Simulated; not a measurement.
# TlBi, a composed functional: a self-consistent calculation at fixed positions

Program: an electronic-structure code (development build), plane waves with its own PAW datasets. The cell is a known structure type with other elements put in, then strained and with its atoms displaced. It was generated, and needn't be a real material.

## Input

Lengths are in Å, energies in eV and positions fractional. Keys for the starting density, mixing and convergence are left out.

```yaml
crystal:
  lattice:
    - [4.022939, 0.021313, 0.006952]
    - [0.021313, 4.009359, -0.005584]
    - [0.006952, -0.005584, 4.011287]
  atoms:
    - { symbol: Tl, position: [0.97534, 0.911225, 0.056287] }
    - { symbol: Bi, position: [0.393325, 0.590521, 0.480457] }
kpoints:
  mp_grid: { grid: [3, 3, 3], shift: [0, 0, 0] }
magnetization:
  spin_polarized: false
scf:
  occupations: { method: fermi_dirac }
hamiltonian:
  pseudopotentials: { kind: paw }
  xc:
    exchange: pbe
    correlation: pbe
    exx: { coeff: 0.409, omega: 0.156 }
basis:
  ecutwfc: 420
```

## Result

The hybrid ran on the mesh above. Its free energy and density were then corrected to a 5×5×5 mesh, by adding the change that a PBE run showed between the two meshes.

- Free energy: -23851.6097 eV per cell, -11925.8049 eV per atom (its zero depends on the PAW datasets)
- Valence electrons: 28
- k-points at the start of the run: 14
- Spin: not polarised

Electrons near each atom are the smooth valence density's integral over a sphere (radii in Å: Tl 1.40, Bi 1.40). The spheres may overlap, only waves up to 11 Å⁻¹ are summed, and the values aren't ionic charges.

| Atom | Electrons |
|---|---|
| Tl 1 | 11.32 |
| Bi 2 | 12.78 |

Long-wave Fourier components of the smooth valence density, as its integral over the cell times exp(-iG·r), in electrons:

| h k l | d, Å | Re | Im |
|---|---|---|---|
| 1 0 0 | 4.023 | 0.81 | -4.92 |
| 0 0 1 | 4.011 | -1.74 | -4.30 |
| 0 1 0 | 4.009 | -0.99 | 10.1 |
| 1 1 0 | 2.855 | 12.4 | 5.05 |
| 1 0 1 | 2.845 | 11.5 | 3.97 |
| 0 1 -1 | 2.840 | 9.65 | 0.43 |
| 1 0 -1 | 2.836 | 11.9 | 7.00 |
| 0 1 1 | 2.832 | 13.0 | -1.86 |
| 1 -1 0 | 2.825 | 8.30 | 4.39 |
| 1 1 1 | 2.326 | -0.85 | 0.50 |
| 1 1 -1 | 2.325 | -3.24 | 4.46 |
| 1 -1 1 | 2.314 | 2.39 | -8.80 |
| 1 -1 -1 | 2.305 | 2.44 | -5.25 |
| 2 0 0 | 2.011 | 4.69 | 5.45 |

This state isn't known to be the ground state.
